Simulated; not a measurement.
# Yb2P2, r2SCAN +U: a self-consistent calculation at fixed positions

Program: an electronic-structure code (development build), plane waves with its own PAW datasets. The cell is a known structure type with other elements put in, at an estimated volume. It was generated, and needn't be a real material.

## Input

Lengths are in Å, energies in eV and positions fractional. Keys for the starting density, mixing and convergence are left out.

```yaml
crystal:
  lattice:
    - [5.63092178, 2.81546089, 2.81546089]
    - [2.81546089, 5.63092178, 2.81546089]
    - [2.81546089, 2.81546089, 5.63092178]
  atoms:
    - { symbol: Yb, position: [0.0, 0.0, 0.0], spin: 1.0 }
    - { symbol: Yb, position: [0.5, 0.5, 0.5], spin: -1.0 }
    - { symbol: P, position: [0.25, 0.25, 0.25] }
    - { symbol: P, position: [0.75, 0.75, 0.75] }
kpoints:
  mp_grid: { grid: [5, 5, 5], shift: [0.5, 0.5, 0.5] }
magnetization:
  spin_polarized: true
scf:
  occupations: { method: fermi_dirac, width: 0.0416 }
hamiltonian:
  pseudopotentials: { kind: paw }
  xc: r2scan
  hubbard:
    projectors: all-electron-ortho-atomic
    sites: [{ species: Yb, l: f, u_eff: 3.34 }]
basis:
  ecutwfc: 500
```

## Result

- Free energy: -29135.0357 eV per cell, -7283.7589 eV per atom (its zero depends on the PAW datasets)
- Energy extrapolated to zero smearing: -29135.0240 eV per cell
- Valence electrons: 58
- k-points at the start of the run: 63 (the crystal's symmetry wasn't imposed)
- Spin: collinear
- Total spin moment of the cell: about 0.0 μB

Electrons near each atom are the smooth valence density's integral over a sphere (radii in Å: Yb 1.40, P 1.39). The spheres may overlap, only waves up to 11 Å⁻¹ are summed, and the values aren't ionic charges. The spin moments are the program's own, from other spheres that don't overlap.

| Atom | Electrons | Spin moment, μB |
|---|---|---|
| Yb 1 | 21.89 | 0.82 |
| Yb 2 | 21.89 | -0.82 |
| P 3 | 4.67 | 0.00 |
| P 4 | 4.67 | 0.00 |

Long-wave Fourier components of the smooth valence density, as its integral over the cell times exp(-iG·r), in electrons:

| h k l | d, Å | Re | Im |
|---|---|---|---|
| 1 1 0 | 3.251 | 29.7 | 0.00 |
| 0 1 1 | 3.251 | 29.7 | 0.00 |
| 1 0 1 | 3.251 | 29.7 | 0.00 |
| 2 2 2 | 3.251 | 29.7 | 0.00 |
| 1 2 1 | 2.816 | 34.5 | 0.00 |
| 2 1 1 | 2.816 | 34.5 | 0.00 |
| 1 1 2 | 2.816 | 34.5 | 0.00 |
| 3 3 2 | 1.991 | 23.9 | 0.00 |
| 0 1 -1 | 1.991 | 23.9 | 0.00 |
| 1 0 -1 | 1.991 | 24.0 | 0.00 |
| 1 -1 0 | 1.991 | 24.0 | 0.00 |
| 2 3 3 | 1.991 | 24.0 | 0.00 |
| 3 2 3 | 1.991 | 23.9 | 0.00 |
| 2 3 1 | 1.698 | 19.5 | 0.00 |

This state isn't known to be the ground state.
